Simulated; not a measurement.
# Ce2H4Ge2Co2Ca2Br2, a composed functional +U: a self-consistent calculation at fixed positions

Program: an electronic-structure code (development build), plane waves with its own PAW datasets. The cell is a stack of two films. It was generated, and needn't be a real material.

## Input

Lengths are in Å, energies in eV and positions fractional. Keys for the starting density, mixing and convergence are left out.

```yaml
crystal:
  lattice:
    - [3.982258, 0.066775, 0.021654]
    - [-0.140665, -8.637213, 0.032441]
    - [0.044108, -0.03137, 8.493025]
  atoms:
    - { symbol: Ce, position: [0.369952, 0.282033, 0.195524] }
    - { symbol: Ce, position: [0.838935, 0.892368, 0.264467] }
    - { symbol: H, position: [0.860288, 0.151891, 0.119728] }
    - { symbol: H, position: [0.357794, 0.031839, 0.352784] }
    - { symbol: Ge, position: [0.369194, 0.655962, 0.435013] }
    - { symbol: Ge, position: [0.851881, 0.512738, 0.036062] }
    - { symbol: Co, position: [0.352529, 0.641827, 0.108549] }
    - { symbol: Co, position: [0.86857, 0.53762, 0.358441] }
    - { symbol: Ca, position: [0.801971, 0.175558, 0.644222] }
    - { symbol: Ca, position: [0.291597, 0.9057, 0.873043] }
    - { symbol: H, position: [0.788664, 0.044808, 0.868487] }
    - { symbol: H, position: [0.293466, 0.039192, 0.659178] }
    - { symbol: Br, position: [0.799384, 0.723254, 0.649151] }
    - { symbol: Br, position: [0.289814, 0.376345, 0.874954] }
kpoints:
  mp_grid: { grid: [5, 2, 2], shift: [0.0, 0.0, 0.5] }
magnetization:
  spin_polarized: false
scf:
  occupations: { method: gaussian, width: 0.0989 }
hamiltonian:
  pseudopotentials: { kind: paw }
  xc: { exchange: { rpbe: 0.67, b88: 0.33 }, correlation: pbe }
  hubbard:
    projectors: all-electron-ortho-atomic
    sites: [{ species: Ce, l: f, u_eff: 5.94 }]
basis:
  ecutwfc: 420
```

## Result

- Free energy: -41335.8500 eV per cell, -2952.5607 eV per atom (its zero depends on the PAW datasets)
- Energy extrapolated to zero smearing: -41335.8052 eV per cell
- Valence electrons: 124
- k-points at the start of the run: 10
- Spin: not polarised

Electrons near each atom are the smooth valence density's integral over a sphere (radii in Å: Ce 1.40, H 0.66, Ge 1.40, Co 1.39, Ca 1.40, Br 1.40). The spheres may overlap, only waves up to 11 Å⁻¹ are summed, and the values aren't ionic charges.

| Atom | Electrons |
|---|---|
| Ce 1 | 9.27 |
| Ce 2 | 9.25 |
| H 3 | 0.64 |
| H 4 | 0.63 |
| Ge 5 | 12.99 |
| Ge 6 | 13.01 |
| Co 7 | 16.55 |
| Co 8 | 16.53 |
| Ca 9 | 8.34 |
| Ca 10 | 8.41 |
| H 11 | 0.66 |
| H 12 | 0.67 |
| Br 13 | 6.11 |
| Br 14 | 6.19 |

Eigenvalues of the Hubbard occupation matrices (for one spin):

- Ce 1 4f: 0.00 0.00 0.00 0.01 0.01 0.01 0.47
- Ce 2 4f: 0.00 0.00 0.00 0.00 0.01 0.01 0.51

Long-wave Fourier components of the smooth valence density, as its integral over the cell times exp(-iG·r), in electrons:

| h k l | d, Å | Re | Im |
|---|---|---|---|
| 0 1 0 | 8.633 | -31.2 | 22.2 |
| 0 0 1 | 8.492 | 7.44 | -28.2 |
| 0 1 1 | 6.078 | 7.81 | 19.2 |
| 0 1 -1 | 6.031 | -17.5 | -26.7 |
| 0 2 0 | 4.317 | 8.16 | -21.7 |
| 0 0 2 | 4.246 | 1.39 | 0.59 |
| 1 0 0 | 3.981 | -0.22 | 0.35 |
| 0 2 1 | 3.860 | -3.62 | 4.08 |
| 0 2 -1 | 3.836 | 19.3 | 19.8 |
| 0 1 2 | 3.822 | -24.9 | 7.80 |
| 0 1 -2 | 3.799 | -11.5 | 11.5 |
| 1 -1 0 | 3.661 | -10.8 | 2.12 |
| 1 0 1 | 3.619 | -3.82 | -11.3 |
| 1 0 -1 | 3.589 | -3.90 | -12.8 |

This state isn't known to be the ground state.
